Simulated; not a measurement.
# Ti4O12Sr4, r2SCAN +U: a self-consistent calculation at fixed positions

Program: an electronic-structure code (development build), plane waves with its own PAW datasets. The cell is a crystal's, with a point defect. It was generated, and needn't be a real material.

## Input

Lengths are in Å, energies in eV and positions fractional. Keys for the starting density, mixing and convergence are left out.

```yaml
crystal:
  lattice:
    - [3.90571266, 3.90571266, 0.0]
    - [-3.90571266, 3.90571266, 0.0]
    - [0.0, 0.0, 7.81142533]
  atoms:
    - { symbol: Ti, position: [0.0, 0.0, 0.0], spin: 1.0 }
    - { symbol: Ti, position: [0.0, 0.0, 0.5] }
    - { symbol: Ti, position: [0.5, 0.5, 0.0] }
    - { symbol: Ti, position: [0.5, 0.5, 0.5] }
    - { symbol: O, position: [0.266515017, 0.733484983, 0.0] }
    - { symbol: O, position: [0.25, 0.75, 0.5] }
    - { symbol: O, position: [0.733484983, 0.266515017, 0.0] }
    - { symbol: O, position: [0.75, 0.25, 0.5] }
    - { symbol: O, position: [0.266515017, 0.266515017, 0.0] }
    - { symbol: O, position: [0.25, 0.25, 0.5] }
    - { symbol: O, position: [0.733484983, 0.733484983, 0.0] }
    - { symbol: O, position: [0.75, 0.75, 0.5] }
    - { symbol: O, position: [0.0, 0.0, 0.266515017] }
    - { symbol: O, position: [0.0, 0.0, 0.733484983] }
    - { symbol: O, position: [0.5, 0.5, 0.25] }
    - { symbol: O, position: [0.5, 0.5, 0.75] }
    - { symbol: Sr, position: [0.5, 0.0, 0.25] }
    - { symbol: Sr, position: [0.5, 0.0, 0.75] }
    - { symbol: Sr, position: [0.0, 0.5, 0.25] }
    - { symbol: Sr, position: [0.0, 0.5, 0.75] }
kpoints:
  mp_grid: { grid: [3, 3, 3], shift: [0.0, 0.0, 0.5] }
magnetization:
  spin_polarized: true
scf:
  occupations: { method: fermi_dirac }
hamiltonian:
  pseudopotentials: { kind: paw }
  xc: r2scan
  hubbard:
    projectors: all-electron-ortho-atomic
    sites: [{ species: Ti, l: d, u_eff: 5.73 }]
basis:
  ecutwfc: 500
total_charge: -1
```

## Result

- Free energy: -31066.6404 eV per cell, -1553.3320 eV per atom (its zero depends on the PAW datasets)
- Energy extrapolated to zero smearing: -31066.6404 eV per cell
- Valence electrons: 161
- k-points at the start of the run: 14 (the crystal's symmetry wasn't imposed)
- Spin: collinear
- Total spin moment of the cell: about 1.0 μB

Electrons near each atom are the smooth valence density's integral over a sphere (radii in Å: Ti 1.40, O 0.95, Sr 1.40). The spheres may overlap, only waves up to 11 Å⁻¹ are summed, and the values aren't ionic charges. The spin moments are the program's own, from other spheres that don't overlap.

| Atom | Electrons | Spin moment, μB |
|---|---|---|
| Ti 1 | 11.21 | 0.74 |
| Ti 2 | 12.45 | 0.01 |
| Ti 3 | 12.97 | 0.01 |
| Ti 4 | 11.94 | 0.00 |
| O 5 | 5.86 | -0.01 |
| O 6 | 5.83 | 0.00 |
| O 7 | 5.86 | -0.01 |
| O 8 | 5.83 | 0.00 |
| O 9 | 5.86 | -0.01 |
| O 10 | 5.83 | 0.00 |
| O 11 | 5.86 | -0.01 |
| O 12 | 5.83 | 0.00 |
| O 13 | 5.85 | 0.00 |
| O 14 | 5.85 | 0.00 |
| O 15 | 5.83 | 0.00 |
| O 16 | 5.83 | 0.00 |
| Sr 17 | 8.07 | 0.00 |
| Sr 18 | 8.07 | 0.00 |
| Sr 19 | 8.07 | 0.00 |
| Sr 20 | 8.07 | 0.00 |

Long-wave Fourier components of the smooth valence density, as its integral over the cell times exp(-iG·r), in electrons:

| h k l | d, Å | Re | Im |
|---|---|---|---|
| 0 0 1 | 7.811 | -1.12 | 0.00 |
| 0 1 0 | 5.524 | -2.32 | 0.00 |
| 1 0 0 | 5.524 | -2.28 | 0.00 |
| 0 1 1 | 4.510 | -3.37 | 0.00 |
| 0 1 -1 | 4.510 | -3.37 | 0.00 |
| 1 0 1 | 4.510 | -3.33 | 0.00 |
| 1 0 -1 | 4.510 | -3.33 | 0.00 |
| 0 0 2 | 3.906 | 30.6 | 0.00 |
| 1 1 0 | 3.906 | 30.7 | 0.00 |
| 1 -1 0 | 3.906 | 30.7 | 0.00 |
| 1 1 1 | 3.493 | -0.70 | 0.00 |
| 1 1 -1 | 3.493 | -0.70 | 0.00 |
| 1 -1 1 | 3.493 | -0.70 | 0.00 |
| 1 -1 -1 | 3.493 | -0.70 | 0.00 |

This state isn't known to be the ground state.
